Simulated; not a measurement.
# InAg2Cl4Ba, a composed functional: a self-consistent calculation at fixed positions

Program: an electronic-structure code (development build), plane waves with its own PAW datasets. The cell is a known structure type with other elements put in, at an estimated volume. It was generated, and needn't be a real material.

## Input

Lengths are in Å, energies in eV and positions fractional. Keys for the starting density, mixing and convergence are left out.

```yaml
crystal:
  lattice:
    - [-3.551378, 3.551378, 4.1698]
    - [3.551378, -3.551378, 4.1698]
    - [3.551378, 3.551378, -4.1698]
  atoms:
    - { symbol: In, position: [0.5, 0.5, 0.0] }
    - { symbol: Ag, position: [0.75, 0.25, 0.5] }
    - { symbol: Ag, position: [0.25, 0.75, 0.5] }
    - { symbol: Cl, position: [0.5323, 0.5323, 0.3766] }
    - { symbol: Cl, position: [0.4677, 0.8443, 0.0] }
    - { symbol: Cl, position: [0.1557, 0.1557, 0.6234] }
    - { symbol: Cl, position: [0.8443, 0.4677, 0.0] }
    - { symbol: Ba, position: [0.0, 0.0, 0.0] }
kpoints:
  mp_grid: { grid: [4, 4, 4], shift: [0.5, 0.5, 0.5] }
magnetization:
  spin_polarized: false
scf:
  occupations: { method: fermi_dirac }
  lower_state_search: "off"
hamiltonian:
  pseudopotentials: { kind: paw }
  xc: { exchange: { pbe: 0.33, b88: 0.67 }, correlation: pbesol }
basis:
  ecutwfc: 420
```

## Result

- Free energy: -31162.5417 eV per cell, -3895.3177 eV per atom (its zero depends on the PAW datasets)
- Energy extrapolated to zero smearing: -31162.4539 eV per cell
- Valence electrons: 89
- k-points at the start of the run: 11
- Spin: not polarised

Electrons near each atom are the smooth valence density's integral over a sphere (radii in Å: In 1.40, Ag 1.40, Cl 1.28, Ba 1.40). The spheres may overlap, only waves up to 11 Å⁻¹ are summed, and the values aren't ionic charges.

| Atom | Electrons |
|---|---|
| In 1 | 11.90 |
| Ag 2 | 17.97 |
| Ag 3 | 17.97 |
| Cl 4 | 6.31 |
| Cl 5 | 6.31 |
| Cl 6 | 6.31 |
| Cl 7 | 6.31 |
| Ba 8 | 7.30 |

Long-wave Fourier components of the smooth valence density, as its integral over the cell times exp(-iG·r), in electrons:

| h k l | d, Å | Re | Im |
|---|---|---|---|
| 0 1 0 | 5.407 | -8.69 | 0.00 |
| 0 1 -1 | 5.407 | -8.69 | 0.00 |
| 1 0 0 | 5.407 | -8.69 | 0.00 |
| 1 0 -1 | 5.407 | -8.69 | 0.00 |
| 0 0 1 | 5.022 | -12.9 | 0.00 |
| 1 -1 0 | 5.022 | -12.9 | 0.00 |
| 1 1 -1 | 4.170 | -23.0 | 0.00 |
| 1 -1 1 | 3.551 | 29.0 | 0.00 |
| 1 -1 -1 | 3.551 | 29.0 | 0.00 |
| 0 2 -1 | 3.208 | 37.4 | 12.1 |
| 1 1 0 | 3.208 | 37.4 | -12.1 |
| 1 1 -2 | 3.208 | 37.4 | -12.1 |
| 2 0 -1 | 3.208 | 37.4 | 12.1 |
| 0 1 1 | 2.968 | -2.03 | 7.49 |

This state isn't known to be the ground state.
